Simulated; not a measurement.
# FeF2, LDA with spin-orbit coupling: a self-consistent calculation at fixed positions

Program: an electronic-structure code (development build), plane waves with its own PAW datasets. The cell is a known structure type with other elements put in, at an estimated volume. It was generated, and needn't be a real material.

## Input

Lengths are in Å, energies in eV and positions fractional. Keys for the starting density, mixing and convergence are left out.

```yaml
crystal:
  lattice:
    - [0.0, 2.381309, 2.381309]
    - [2.381309, 0.0, 2.381309]
    - [2.381309, 2.381309, 0.0]
  atoms:
    - { symbol: Fe, position: [0.0, 0.0, 0.0], spin: 4, spin_axis: [0.0, 0.70711, 0.70711] }
    - { symbol: F, position: [0.25, 0.25, 0.25] }
    - { symbol: F, position: [0.75, 0.75, 0.75] }
kpoints:
  mp_grid: { grid: [7, 7, 7], shift: [0.0, 0.0, 0.0] }
magnetization:
  noncollinear: true
  spin_orbit: true
scf:
  occupations: { method: fermi_dirac }
hamiltonian:
  pseudopotentials: { kind: paw_fr }
  xc: lda
basis:
  ecutwfc: 420
```

## Result

- Free energy: -6006.9871 eV per cell, -2002.3290 eV per atom (its zero depends on the PAW datasets)
- Energy extrapolated to zero smearing: -6006.9264 eV per cell
- Valence electrons: 30
- k-points at the start of the run: 64
- Spin: spinor wavefunctions
- Total spin moment of the cell: about (0.0, 2.8, 2.8) μB

Electrons near each atom are the smooth valence density's integral over a sphere (radii in Å: Fe 1.40, F 0.96). The spheres may overlap, only waves up to 11 Å⁻¹ are summed, and the values aren't ionic charges. The spin moments are the program's own, under a smooth weight round each atom that overlaps its neighbours', so an atom can show some of a neighbour's spin and they needn't add up to the total.

| Atom | Electrons | Spin moment (x, y, z), μB |
|---|---|---|
| Fe 1 | 15.84 | 0.00, 2.45, 2.45 |
| F 2 | 6.78 | 0.00, 0.40, 0.40 |
| F 3 | 6.78 | 0.00, 0.40, 0.40 |

Long-wave Fourier components of the smooth valence density, as the integral over the cell of the density times exp(-iG·r), in electrons:

| h k l | d, Å | Re | Im |
|---|---|---|---|
| 0 0 1 | 2.750 | 10.8 | 0.00 |
| 0 1 0 | 2.750 | 10.8 | 0.00 |
| 1 0 0 | 2.750 | 10.8 | 0.00 |
| 1 1 1 | 2.750 | 10.8 | 0.00 |
| 0 1 1 | 2.381 | 0.43 | 0.00 |
| 1 0 1 | 2.381 | 0.43 | 0.00 |
| 1 1 0 | 2.381 | 0.43 | 0.00 |
| 0 1 -1 | 1.684 | 13.4 | 0.00 |
| 1 0 -1 | 1.684 | 13.4 | 0.00 |
| 1 1 2 | 1.684 | 13.4 | 0.00 |
| 1 2 1 | 1.684 | 13.4 | 0.00 |
| 1 -1 0 | 1.684 | 13.4 | 0.00 |
| 2 1 1 | 1.684 | 13.4 | 0.00 |
| 0 1 2 | 1.436 | 5.63 | 0.00 |

This state isn't known to be the ground state.
